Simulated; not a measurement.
# Tl2MnGeAl4Si, PBE: a self-consistent calculation at fixed positions

Program: an electronic-structure code (development build), plane waves with its own PAW datasets. The cell is a crystal's, with a point defect. It was generated, and needn't be a real material.

## Input

Lengths are in Å, energies in eV and positions fractional. Keys for the starting density, mixing and convergence are left out.

```yaml
crystal:
  lattice:
    - [-3.774596, 3.759047, 3.091302]
    - [3.798204, -3.776056, 3.140297]
    - [3.720177, 3.721638, -3.111819]
  atoms:
    - { symbol: Tl, position: [0.498846, 0.991181, 0.500371] }
    - { symbol: Tl, position: [0.014585, 0.506502, 0.502762] }
    - { symbol: Mn, position: [0.499096, 0.505054, 0.00676] }
    - { symbol: Ge, position: [0.010098, 0.995027, 0.993749] }
    - { symbol: Al, position: [0.409546, 0.416193, 0.335473] }
    - { symbol: Al, position: [0.584249, 0.930979, 0.99588] }
    - { symbol: Al, position: [0.060553, 0.054898, 0.650211] }
    - { symbol: Al, position: [0.932824, 0.601288, 0.003348] }
    - { symbol: Si, position: [0.086295, 0.40149, 0.849484] }
kpoints:
  mp_grid: { grid: [4, 4, 4], shift: [0.5, 0.5, 0.5] }
magnetization:
  spin_polarized: false
scf:
  occupations: { method: fermi_dirac, width: 0.0244 }
  lower_state_search: "off"
hamiltonian:
  pseudopotentials: { kind: paw }
  xc: pbe
basis:
  ecutwfc: 420
```

## Result

- Free energy: -33859.7031 eV per cell, -3762.1892 eV per atom (its zero depends on the PAW datasets)
- Energy extrapolated to zero smearing: -33859.6942 eV per cell
- Valence electrons: 71
- k-points at the start of the run: 32
- Spin: not polarised

Electrons near each atom are the smooth valence density's integral over a sphere (radii in Å: Tl 1.40, Mn 1.40, Ge 1.40, Al 1.40, Si 1.40). The spheres may overlap, only waves up to 11 Å⁻¹ are summed, and the values aren't ionic charges.

| Atom | Electrons |
|---|---|
| Tl 1 | 11.37 |
| Tl 2 | 11.49 |
| Mn 3 | 14.85 |
| Ge 4 | 13.38 |
| Al 5 | 2.07 |
| Al 6 | 1.98 |
| Al 7 | 2.42 |
| Al 8 | 2.53 |
| Si 9 | 4.27 |

Long-wave Fourier components of the smooth valence density, as its integral over the cell times exp(-iG·r), in electrons:

| h k l | d, Å | Re | Im |
|---|---|---|---|
| 1 -1 0 | 5.341 | 5.31 | 2.80 |
| 0 0 1 | 5.264 | 7.99 | 2.25 |
| 0 1 0 | 4.815 | -2.81 | 0.55 |
| 0 1 -1 | 4.800 | -3.23 | -0.35 |
| 1 0 -1 | 4.780 | -0.64 | -3.59 |
| 1 0 0 | 4.775 | 1.30 | -3.09 |
| 1 -1 -1 | 3.759 | 38.3 | 0.36 |
| 1 -1 1 | 3.740 | 35.6 | -1.37 |
| 1 1 -1 | 3.116 | 32.0 | 0.16 |
| 1 -2 0 | 2.981 | -1.02 | -1.11 |
| 1 -2 1 | 2.973 | -0.09 | -1.10 |
| 2 -1 -1 | 2.958 | 0.01 | -4.33 |
| 2 -1 0 | 2.953 | -0.60 | -1.64 |
| 0 1 1 | 2.949 | -0.87 | 0.98 |

This state isn't known to be the ground state.
